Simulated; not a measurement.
# Ir2SnNb, r2SCAN: a self-consistent calculation at fixed positions

Program: an electronic-structure code (development build), plane waves with its own PAW datasets. The cell is a known structure type with other elements put in, then strained and with its atoms displaced. It was generated, and needn't be a real material.

## Input

Lengths are in Å, energies in eV and positions fractional. Keys for the starting density, mixing and convergence are left out.

```yaml
crystal:
  lattice:
    - [0.005779, 3.209812, 3.217285]
    - [3.184552, 0.008446, 3.214617]
    - [3.189251, 3.211844, 0.003747]
  atoms:
    - { symbol: Ir, position: [0.252988, 0.18, 0.347145] }
    - { symbol: Ir, position: [0.730992, 0.758741, 0.763224] }
    - { symbol: Sn, position: [0.009779, 0.947353, 0.055887] }
    - { symbol: Nb, position: [0.455432, 0.499682, 0.564893] }
kpoints:
  mp_grid: { grid: [5, 5, 5], shift: [0.0, 0.0, 0.0] }
magnetization:
  spin_polarized: false
scf:
  occupations: { method: fermi_dirac, width: 0.0393 }
  lower_state_search: "off"
hamiltonian:
  pseudopotentials: { kind: paw }
  xc: r2scan
basis:
  ecutwfc: 500
```

## Result

- Free energy: -34500.0399 eV per cell, -8625.0100 eV per atom (its zero depends on the PAW datasets)
- Energy extrapolated to zero smearing: -34500.0308 eV per cell
- Valence electrons: 61
- k-points at the start of the run: 63
- Spin: not polarised

Electrons near each atom are the smooth valence density's integral over a sphere (radii in Å: Ir 1.40, Sn 1.40, Nb 1.40). The spheres may overlap, only waves up to 11 Å⁻¹ are summed, and the values aren't ionic charges.

| Atom | Electrons |
|---|---|
| Ir 1 | 16.25 |
| Ir 2 | 16.23 |
| Sn 3 | 12.57 |
| Nb 4 | 11.44 |

Long-wave Fourier components of the smooth valence density, as its integral over the cell times exp(-iG·r), in electrons:

| h k l | d, Å | Re | Im |
|---|---|---|---|
| 1 1 1 | 3.704 | 3.35 | 0.04 |
| 0 0 1 | 3.698 | -4.48 | 2.12 |
| 1 0 0 | 3.695 | -0.05 | -2.96 |
| 0 1 0 | 3.691 | 6.51 | 4.20 |
| 1 1 0 | 3.214 | -5.15 | -0.74 |
| 1 0 1 | 3.207 | -4.21 | 1.54 |
| 0 1 1 | 3.184 | -5.82 | 0.21 |
| 2 1 1 | 2.272 | 24.5 | -0.92 |
| 0 1 -1 | 2.268 | 19.5 | 12.0 |
| 1 1 2 | 2.263 | 21.4 | -10.6 |
| 1 2 1 | 2.262 | 24.2 | 2.17 |
| 1 0 -1 | 2.262 | 22.1 | 9.97 |
| 1 -1 0 | 2.256 | 23.1 | -2.97 |
| 2 2 1 | 1.938 | 2.65 | 0.55 |

This state isn't known to be the ground state.
